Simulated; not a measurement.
# RhHf, PBE: a self-consistent calculation at fixed positions

Program: an electronic-structure code (development build), plane waves with its own PAW datasets. The cell is a known structure type with other elements put in, then strained and with its atoms displaced. It was generated, and needn't be a real material.

## Input

Lengths are in Å, energies in eV and positions fractional. Keys for the starting density, mixing and convergence are left out.

```yaml
crystal:
  lattice:
    - [3.241123, -0.002557, -0.015472]
    - [-0.002557, 3.177653, 0.029983]
    - [-0.015472, 0.029983, 3.285223]
  atoms:
    - { symbol: Rh, position: [0.526945, 0.59709, 0.499802] }
    - { symbol: Hf, position: [0.945006, 0.014916, 0.99841] }
kpoints:
  mp_grid: { grid: [6, 6, 6], shift: [0.0, 0.0, 0.5] }
magnetization:
  spin_polarized: false
scf:
  occupations: { method: fermi_dirac }
  lower_state_search: "off"
hamiltonian:
  pseudopotentials: { kind: paw }
  xc: pbe
basis:
  ecutwfc: 420
```

## Result

- Free energy: -22125.5050 eV per cell, -11062.7525 eV per atom (its zero depends on the PAW datasets)
- Energy extrapolated to zero smearing: -22125.4763 eV per cell
- Valence electrons: 43
- k-points at the start of the run: 108
- Spin: not polarised

Electrons near each atom are the smooth valence density's integral over a sphere (radii in Å: Rh 1.40, Hf 1.40). The spheres may overlap, only waves up to 11 Å⁻¹ are summed, and the values aren't ionic charges.

| Atom | Electrons |
|---|---|
| Rh 1 | 16.56 |
| Hf 2 | 24.22 |

Long-wave Fourier components of the smooth valence density, as its integral over the cell times exp(-iG·r), in electrons:

| h k l | d, Å | Re | Im |
|---|---|---|---|
| 0 0 1 | 3.285 | 6.83 | 0.17 |
| 1 0 0 | 3.241 | 5.90 | 8.17 |
| 0 1 0 | 3.177 | 8.75 | 4.82 |
| 1 0 -1 | 2.318 | 21.4 | 3.26 |
| 0 1 1 | 2.305 | 20.7 | -5.83 |
| 1 0 1 | 2.296 | 21.1 | 3.52 |
| 1 -1 0 | 2.271 | 19.8 | 9.31 |
| 1 1 0 | 2.267 | 19.0 | -2.14 |
| 0 1 -1 | 2.263 | 20.2 | -5.98 |
| 1 -1 -1 | 1.885 | 4.88 | 2.17 |
| 1 1 1 | 1.872 | 6.64 | 7.01 |
| 1 1 -1 | 1.860 | 6.66 | 6.74 |
| 1 -1 1 | 1.851 | 4.72 | 2.32 |
| 0 0 2 | 1.642 | 13.8 | 0.20 |

This state isn't known to be the ground state.
